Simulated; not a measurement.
# S4Br4Sb4, a composed functional: a self-consistent calculation at fixed positions

Program: an electronic-structure code (development build), plane waves with its own PAW datasets. The cell is strained, with displaced atoms. It was generated, and needn't be a real material.

## Input

Lengths are in Å, energies in eV and positions fractional. Keys for the starting density, mixing and convergence are left out.

```yaml
crystal:
  lattice:
    - [8.328848, -0.018277, -0.281451]
    - [-0.021621, 9.28876, 0.170726]
    - [-0.135577, 0.069522, 4.034443]
  atoms:
    - { symbol: S, position: [0.82149, 0.082346, 0.274367] }
    - { symbol: S, position: [0.153371, 0.914349, 0.783298] }
    - { symbol: S, position: [0.326879, 0.441874, 0.281481] }
    - { symbol: S, position: [0.689528, 0.578748, 0.767124] }
    - { symbol: Br, position: [0.525788, 0.834323, 0.285229] }
    - { symbol: Br, position: [0.485791, 0.160947, 0.748256] }
    - { symbol: Br, position: [0.014456, 0.663648, 0.236438] }
    - { symbol: Br, position: [0.967962, 0.340341, 0.764865] }
    - { symbol: Sb, position: [0.112644, 0.139948, 0.27491] }
    - { symbol: Sb, position: [0.866806, 0.83235, 0.784481] }
    - { symbol: Sb, position: [0.61995, 0.349784, 0.285092] }
    - { symbol: Sb, position: [0.367118, 0.664921, 0.731831] }
kpoints:
  mp_grid: { grid: [2, 2, 5], shift: [0.0, 0.0, 0.5] }
magnetization:
  spin_polarized: false
scf:
  occupations: { method: fermi_dirac }
  lower_state_search: "off"
hamiltonian:
  pseudopotentials: { kind: paw }
  xc: { exchange: r2scan, correlation: pbe }
basis:
  ecutwfc: 500
```

## Result

- Free energy: -40791.1279 eV per cell, -3399.2607 eV per atom (its zero depends on the PAW datasets)
- Energy extrapolated to zero smearing: -40791.1271 eV per cell
- Valence electrons: 112
- k-points at the start of the run: 12
- Spin: not polarised

Electrons near each atom are the smooth valence density's integral over a sphere (radii in Å: S 1.32, Br 1.40, Sb 1.40). The spheres may overlap, only waves up to 11 Å⁻¹ are summed, and the values aren't ionic charges.

| Atom | Electrons |
|---|---|
| S 1 | 5.25 |
| S 2 | 5.28 |
| S 3 | 5.21 |
| S 4 | 5.20 |
| Br 5 | 6.10 |
| Br 6 | 6.08 |
| Br 7 | 6.13 |
| Br 8 | 6.06 |
| Sb 9 | 12.73 |
| Sb 10 | 12.80 |
| Sb 11 | 12.70 |
| Sb 12 | 12.69 |

Long-wave Fourier components of the smooth valence density, as its integral over the cell times exp(-iG·r), in electrons:

| h k l | d, Å | Re | Im |
|---|---|---|---|
| 0 1 0 | 9.284 | -0.09 | 2.94 |
| 1 0 0 | 8.315 | 1.26 | 2.33 |
| 1 -1 0 | 6.202 | 15.2 | -1.10 |
| 1 1 0 | 6.186 | 17.8 | -0.10 |
| 0 2 0 | 4.642 | -15.9 | -1.20 |
| 2 0 0 | 4.157 | 8.10 | 0.34 |
| 1 -2 0 | 4.058 | 19.1 | 0.32 |
| 1 2 0 | 4.048 | -17.8 | -3.98 |
| 0 0 1 | 4.026 | -3.25 | 0.21 |
| 2 -1 0 | 3.798 | 26.5 | 1.03 |
| 2 1 0 | 3.790 | -22.9 | -5.69 |
| 0 1 1 | 3.742 | -24.5 | 3.62 |
| 1 0 -1 | 3.723 | 4.80 | 1.72 |
| 0 1 -1 | 3.647 | 27.3 | 4.84 |

This state isn't known to be the ground state.
